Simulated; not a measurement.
# Ni3, a composed functional: a self-consistent calculation at fixed positions

Program: an electronic-structure code (development build), plane waves with its own PAW datasets. The cell is a known structure type with other elements put in, then strained and with its atoms displaced. It was generated, and needn't be a real material.

## Input

Lengths are in Å, energies in eV and positions fractional. Keys for the starting density, mixing and convergence are left out.

```yaml
crystal:
  lattice:
    - [0.068025, 3.321914, 0.051569]
    - [3.300609, 0.068025, -0.038074]
    - [1.729606, 1.633629, -4.045651]
  atoms:
    - { symbol: Ni, position: [0.790433, 0.235874, 0.466577] }
    - { symbol: Ni, position: [0.260333, 0.764431, 0.51898] }
    - { symbol: Ni, position: [0.903144, 0.871784, 0.046891] }
kpoints:
  mp_grid: { grid: [6, 6, 5], shift: [0.5, 0.0, 0.0] }
magnetization:
  spin_polarized: false
scf:
  occupations: { method: fermi_dirac }
  lower_state_search: "off"
hamiltonian:
  pseudopotentials: { kind: paw }
  xc: { exchange: r2scan, correlation: pbesol }
basis:
  ecutwfc: 500
```

## Result

- Free energy: -17546.3107 eV per cell, -5848.7702 eV per atom (its zero depends on the PAW datasets)
- Energy extrapolated to zero smearing: -17546.2051 eV per cell
- Valence electrons: 54
- k-points at the start of the run: 90
- Spin: not polarised

Electrons near each atom are the smooth valence density's integral over a sphere (radii in Å: Ni 1.38). The spheres may overlap, only waves up to 11 Å⁻¹ are summed, and the values aren't ionic charges.

| Atom | Electrons |
|---|---|
| Ni 1 | 17.88 |
| Ni 2 | 17.75 |
| Ni 3 | 17.46 |

Long-wave Fourier components of the smooth valence density, as its integral over the cell times exp(-iG·r), in electrons:

| h k l | d, Å | Re | Im |
|---|---|---|---|
| 0 0 1 | 4.050 | -15.5 | -5.84 |
| 1 0 0 | 3.105 | 13.9 | 7.48 |
| 0 1 1 | 3.080 | 5.03 | 6.41 |
| 1 0 1 | 3.038 | 14.9 | 3.99 |
| 0 1 0 | 3.030 | 11.9 | 9.86 |
| 1 1 1 | 2.389 | -18.2 | 13.5 |
| 1 -1 0 | 2.292 | -11.1 | 1.29 |
| 1 0 -1 | 2.127 | 1.23 | 9.84 |
| 0 1 2 | 2.114 | 19.6 | 3.12 |
| 0 1 -1 | 2.065 | 6.40 | 9.54 |
| 1 0 2 | 2.063 | 5.74 | 0.49 |
| 1 1 0 | 2.063 | 22.9 | 7.20 |
| 1 1 2 | 2.053 | 27.5 | 6.49 |
| 1 -1 -1 | 2.028 | 30.1 | -3.01 |

This state isn't known to be the ground state.
